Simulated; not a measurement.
# Mo2C3Er2, BLYP +U: a self-consistent calculation at fixed positions

Program: an electronic-structure code (development build), plane waves with its own PAW datasets. The cell is strained, with displaced atoms. It was generated, and needn't be a real material.

## Input

Lengths are in Å, energies in eV and positions fractional. Keys for the starting density, mixing and convergence are left out.

```yaml
crystal:
  lattice:
    - [-0.044131, 3.221485, 0.029724]
    - [5.825277, -1.687826, 0.046538]
    - [1.998479, -0.074475, -5.395988]
  atoms:
    - { symbol: Mo, position: [0.208016, 0.324537, 0.690236], spin: 2.0 }
    - { symbol: Mo, position: [0.885241, 0.681694, 0.328858], spin: 2.0 }
    - { symbol: C, position: [0.981768, 0.979573, 0.992101], spin: 0.0 }
    - { symbol: Er, position: [0.419729, 0.782249, 0.825409], spin: 3.0 }
    - { symbol: Er, position: [0.644304, 0.222127, 0.153101], spin: 3.0 }
    - { symbol: C, position: [0.747583, 0.536898, 0.706182], spin: 0.0 }
    - { symbol: C, position: [0.262288, 0.478324, 0.297647], spin: 0.0 }
kpoints:
  mp_grid: { grid: [6, 4, 4], shift: [0.0, 0.5, 0.0] }
magnetization:
  spin_polarized: true
scf:
  occupations: { method: fermi_dirac }
hamiltonian:
  pseudopotentials: { kind: paw }
  xc: blyp
  hubbard:
    projectors: all-electron-ortho-atomic
    sites: [{ species: Mo, l: d, u_eff: 3.21 }]
basis:
  ecutwfc: 420
```

## Result

- Free energy: -34906.0534 eV per cell, -4986.5791 eV per atom (its zero depends on the PAW datasets)
- Energy extrapolated to zero smearing: -34905.9415 eV per cell
- Valence electrons: 84
- k-points at the start of the run: 48
- Spin: collinear
- Total spin moment of the cell: about 5.4 μB

Electrons near each atom are the smooth valence density's integral over a sphere (radii in Å: Mo 1.40, C 1.06, Er 1.40). The spheres may overlap, only waves up to 11 Å⁻¹ are summed, and the values aren't ionic charges. The spin moments are the program's own, from other spheres that don't overlap.

| Atom | Electrons | Spin moment, μB |
|---|---|---|
| Mo 1 | 13.22 | 0.03 |
| Mo 2 | 13.15 | -0.02 |
| C 3 | 3.90 | -0.01 |
| Er 4 | 20.22 | 2.68 |
| Er 5 | 20.12 | 2.67 |
| C 6 | 4.18 | 0.00 |
| C 7 | 4.01 | 0.00 |

Long-wave Fourier components of the smooth valence density, as its integral over the cell times exp(-iG·r), in electrons:

| h k l | d, Å | Re | Im |
|---|---|---|---|
| 0 1 0 | 5.463 | -6.22 | 0.87 |
| 0 0 1 | 5.416 | 11.4 | 2.11 |
| 0 1 1 | 4.723 | -1.51 | -2.63 |
| 0 1 -1 | 3.326 | 23.3 | -2.63 |
| 1 -1 0 | 3.105 | -10.6 | 1.94 |
| 1 0 0 | 3.073 | -11.6 | 2.30 |
| 0 2 1 | 2.856 | -26.1 | 0.41 |
| 0 1 2 | 2.836 | -25.8 | -2.17 |
| 1 -1 -1 | 2.836 | 8.97 | -2.84 |
| 1 0 1 | 2.766 | 9.68 | -2.69 |
| 0 2 0 | 2.731 | -27.7 | 1.25 |
| 0 0 2 | 2.708 | -22.8 | -0.32 |
| 1 0 -1 | 2.588 | -30.4 | 9.66 |
| 1 -1 1 | 2.571 | -30.7 | 7.28 |

This state isn't known to be the ground state. An open f shell has many self-consistent states, and a run often ends in a higher one.
